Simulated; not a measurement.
# Cr2Cs2Pt, PBE: a self-consistent calculation at fixed positions

Program: an electronic-structure code (development build), plane waves with its own PAW datasets. The cell is disordered. It was generated, and needn't be a real material.

## Input

Lengths are in Å, energies in eV and positions fractional. Keys for the starting density, mixing and convergence are left out.

```yaml
crystal:
  lattice:
    - [5.730467, -1.215996, 0.310196]
    - [-0.024535, 6.089451, -0.218702]
    - [-0.826841, -0.161257, 4.595615]
  atoms:
    - { symbol: Cr, position: [0.71019, 0.418097, 0.700084] }
    - { symbol: Cr, position: [0.503202, 0.758071, 0.797001] }
    - { symbol: Cs, position: [0.044903, 0.642731, 0.284145] }
    - { symbol: Cs, position: [0.373354, 0.203882, 0.117966] }
    - { symbol: Pt, position: [0.838749, 0.059439, 0.11042] }
kpoints:
  mp_grid: { grid: [3, 3, 4], shift: [0.5, 0.5, 0.0] }
magnetization:
  spin_polarized: false
scf:
  occupations: { method: fermi_dirac }
  lower_state_search: "off"
hamiltonian:
  pseudopotentials: { kind: paw }
  xc: pbe
basis:
  ecutwfc: 420
```

## Result

- Free energy: -30609.7562 eV per cell, -6121.9512 eV per atom (its zero depends on the PAW datasets)
- Energy extrapolated to zero smearing: -30609.5185 eV per cell
- Valence electrons: 64
- k-points at the start of the run: 19
- Spin: not polarised

Electrons near each atom are the smooth valence density's integral over a sphere (radii in Å: Cr 1.40, Cs 1.40, Pt 1.40). The spheres may overlap, only waves up to 11 Å⁻¹ are summed, and the values aren't ionic charges.

| Atom | Electrons |
|---|---|
| Cr 1 | 12.87 |
| Cr 2 | 12.89 |
| Cs 3 | 6.72 |
| Cs 4 | 6.75 |
| Pt 5 | 16.83 |

Long-wave Fourier components of the smooth valence density, as its integral over the cell times exp(-iG·r), in electrons:

| h k l | d, Å | Re | Im |
|---|---|---|---|
| 0 1 0 | 5.926 | 2.27 | -0.60 |
| 1 0 0 | 5.682 | -5.46 | 19.2 |
| 1 -1 0 | 4.652 | -2.30 | 6.82 |
| 0 0 1 | 4.620 | 13.8 | 3.90 |
| 1 0 -1 | 3.841 | 6.26 | 22.6 |
| 0 1 -1 | 3.826 | 21.7 | 11.6 |
| 1 1 0 | 3.709 | 11.6 | -4.53 |
| 0 1 1 | 3.485 | 5.64 | -16.1 |
| 1 0 1 | 3.374 | -5.61 | -14.5 |
| 1 -1 -1 | 3.333 | 1.27 | 15.2 |
| 1 -1 1 | 3.226 | 7.12 | 10.5 |
| 1 1 -1 | 3.124 | -21.0 | 1.93 |
| 0 2 0 | 2.963 | 0.57 | -2.93 |
| 1 -2 0 | 2.906 | 16.2 | 20.9 |

This state isn't known to be the ground state.
